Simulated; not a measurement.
# H3TiLa, r2SCANh: a self-consistent calculation at fixed positions

Program: an electronic-structure code (development build), plane waves with its own PAW datasets. The cell is a known structure type with other elements put in, then strained and with its atoms displaced. It was generated, and needn't be a real material.

## Input

Lengths are in Å, energies in eV and positions fractional. Keys for the starting density, mixing and convergence are left out.

```yaml
crystal:
  lattice:
    - [3.888156, 0.071814, -0.002634]
    - [0.071814, 3.982956, -0.018652]
    - [-0.002634, -0.018652, 4.027458]
  atoms:
    - { symbol: H, position: [0.493433, 0.503339, 0.000875] }
    - { symbol: H, position: [0.010155, 0.485042, 0.497009] }
    - { symbol: H, position: [0.498071, 0.993758, 0.499011] }
    - { symbol: Ti, position: [0.485124, 0.509858, 0.498788] }
    - { symbol: La, position: [0.006359, 0.995297, 0.993765] }
kpoints:
  mp_grid: { grid: [3, 3, 3], shift: [0, 0, 0] }
magnetization:
  spin_polarized: false
scf:
  occupations: { method: gaussian, width: 0.0388 }
hamiltonian:
  pseudopotentials: { kind: paw }
  xc: r2scanh
basis:
  ecutwfc: 500
```

## Result

The hybrid ran on the mesh above. Its free energy and density were then corrected to a 5×5×5 mesh, by adding the change that an r2SCAN run showed between the two meshes.

- Free energy: -8817.7971 eV per cell, -1763.5594 eV per atom (its zero depends on the PAW datasets)
- Valence electrons: 26
- k-points at the start of the run: 14
- Spin: not polarised

Electrons near each atom are the smooth valence density's integral over a sphere (radii in Å: H 0.66, Ti 1.40, La 1.40). The spheres may overlap, only waves up to 11 Å⁻¹ are summed, and the values aren't ionic charges.

| Atom | Electrons |
|---|---|
| H 1 | 0.66 |
| H 2 | 0.68 |
| H 3 | 0.67 |
| Ti 4 | 10.92 |
| La 5 | 8.18 |

Long-wave Fourier components of the smooth valence density, as its integral over the cell times exp(-iG·r), in electrons:

| h k l | d, Å | Re | Im |
|---|---|---|---|
| 0 0 1 | 4.027 | -3.75 | 0.14 |
| 0 1 0 | 3.981 | -3.72 | 0.72 |
| 1 0 0 | 3.886 | -3.74 | -1.17 |
| 0 1 -1 | 2.844 | 9.85 | -0.50 |
| 1 1 0 | 2.833 | 9.80 | 0.14 |
| 0 1 1 | 2.818 | 9.72 | -0.08 |
| 1 0 -1 | 2.798 | 9.59 | 0.36 |
| 1 0 1 | 2.795 | 9.61 | 0.73 |
| 1 -1 0 | 2.732 | 9.26 | 1.01 |
| 1 1 -1 | 2.325 | -1.81 | -0.21 |
| 1 1 1 | 2.309 | -1.82 | -0.10 |
| 1 -1 1 | 2.267 | -1.78 | -1.03 |
| 1 -1 -1 | 2.255 | -1.80 | -1.12 |
| 0 0 2 | 2.014 | 7.71 | 0.21 |

This state isn't known to be the ground state.
